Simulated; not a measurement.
# CuBr, a composed functional: a self-consistent calculation at fixed positions

Program: an electronic-structure code (development build), plane waves with its own PAW datasets. The cell is a known structure type with other elements put in, then strained and with its atoms displaced. It was generated, and needn't be a real material.

## Input

Lengths are in Å, energies in eV and positions fractional. Keys for the starting density, mixing and convergence are left out.

```yaml
crystal:
  lattice:
    - [0.063076, 2.892817, 2.8685]
    - [2.822491, -0.070527, 3.002103]
    - [2.614734, 2.818663, 0.13723]
  atoms:
    - { symbol: Cu, position: [0.996793, 0.991214, 0.027468] }
    - { symbol: Br, position: [0.236602, 0.246151, 0.262691] }
kpoints:
  mp_grid: { grid: [6, 5, 6], shift: [0.0, 0.5, 0.5] }
magnetization:
  spin_polarized: false
scf:
  occupations: { method: gaussian, width: 0.0182 }
  lower_state_search: "off"
hamiltonian:
  pseudopotentials: { kind: paw }
  xc: { exchange: b88, correlation: pbe }
basis:
  ecutwfc: 420
```

## Result

- Free energy: -9429.1664 eV per cell, -4714.5832 eV per atom (its zero depends on the PAW datasets)
- Energy extrapolated to zero smearing: -9429.1664 eV per cell
- Valence electrons: 26
- k-points at the start of the run: 90
- Spin: not polarised

Electrons near each atom are the smooth valence density's integral over a sphere (radii in Å: Cu 1.40, Br 1.40). The spheres may overlap, only waves up to 11 Å⁻¹ are summed, and the values aren't ionic charges.

| Atom | Electrons |
|---|---|
| Cu 1 | 18.52 |
| Br 2 | 6.21 |

Long-wave Fourier components of the smooth valence density, as the integral over the cell of the density times exp(-iG·r), in electrons:

| h k l | d, Å | Re | Im |
|---|---|---|---|
| 0 1 0 | 3.408 | 15.4 | -2.65 |
| 1 1 1 | 3.293 | 15.0 | 1.84 |
| 1 0 0 | 3.190 | 15.2 | -2.83 |
| 0 0 1 | 3.077 | 14.3 | -5.46 |
| 1 0 1 | 2.888 | 11.5 | -2.18 |
| 1 1 0 | 2.856 | 11.7 | 0.78 |
| 0 1 1 | 2.675 | 11.5 | -1.50 |
| 1 2 1 | 2.055 | 12.6 | -0.46 |
| 2 1 1 | 2.036 | 12.4 | -0.80 |
| 0 1 -1 | 2.026 | 12.1 | 2.68 |
| 1 -1 0 | 2.015 | 12.3 | -0.35 |
| 1 1 2 | 1.913 | 11.2 | -2.98 |
| 1 0 -1 | 1.864 | 11.1 | 2.15 |
| 1 2 0 | 1.770 | 10.2 | 1.63 |

This state isn't known to be the ground state.
